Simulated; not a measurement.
# CrY, r2SCAN: a self-consistent calculation at fixed positions

Program: an electronic-structure code (development build), plane waves with its own PAW datasets. The system is an isolated atom, molecule or cluster in a periodic box.

## Input

Lengths are in Å, energies in eV and positions fractional. Keys for the starting density, mixing and convergence are left out.

```yaml
crystal:
  lattice:
    - [15.57494, 0.0, 0.0]
    - [0.0, 15.57494, 0.0]
    - [0.0, 0.0, 15.57494]
  atoms:
    - { symbol: Cr, position: [0.5, 0.5, 0.348015413], spin: 6.0 }
    - { symbol: "Y", position: [0.5, 0.5, 0.651984587], spin: 1.0 }
kpoints:
  mp_grid: { grid: [1, 1, 1], shift: [0.0, 0.0, 0.0] }
magnetization:
  spin_polarized: true
scf:
  occupations: { method: gaussian, width: 0.1102 }
hamiltonian:
  pseudopotentials: { kind: paw }
  xc: r2scan
basis:
  ecutwfc: 500
```

## Result

- Free energy: -7235.0320 eV per cell, -3617.5160 eV per atom (its zero depends on the PAW datasets)
- Energy extrapolated to zero smearing: -7235.0320 eV per cell
- Valence electrons: 25
- k-points at the start of the run: 1
- Spin: collinear
- Total spin moment of the cell: about 7.0 μB

Electrons near each atom are the smooth valence density's integral over a sphere (radii in Å: Cr 1.40, Y 1.40). The spheres may overlap, only waves up to 11 Å⁻¹ are summed, and the values aren't ionic charges. The spin moments are the program's own, from other spheres that don't overlap.

| Atom | Electrons | Spin moment, μB |
|---|---|---|
| Cr 1 | 12.78 | 5.58 |
| Y 2 | 8.74 | 0.91 |

Long-wave Fourier components of the smooth valence density, as its integral over the cell times exp(-iG·r), in electrons:

| h k l | d, Å | Re | Im |
|---|---|---|---|
| 0 0 1 | 15.575 | -14.1 | -2.62 |
| 0 1 0 | 15.575 | -24.3 | 0.00 |
| 1 0 0 | 15.575 | -24.3 | 0.00 |
| 0 1 1 | 11.013 | 13.7 | 2.75 |
| 0 1 -1 | 11.013 | 13.7 | -2.75 |
| 1 0 1 | 11.013 | 13.7 | 2.75 |
| 1 0 -1 | 11.013 | 13.7 | -2.75 |
| 1 1 0 | 11.013 | 23.6 | 0.00 |
| 1 -1 0 | 11.013 | 23.6 | 0.00 |
| 1 1 1 | 8.992 | -13.3 | -2.85 |
| 1 1 -1 | 8.992 | -13.3 | 2.85 |
| 1 -1 1 | 8.992 | -13.3 | -2.85 |
| 1 -1 -1 | 8.992 | -13.3 | 2.85 |
| 0 0 2 | 7.787 | -7.38 | 3.38 |

This state isn't known to be the ground state.
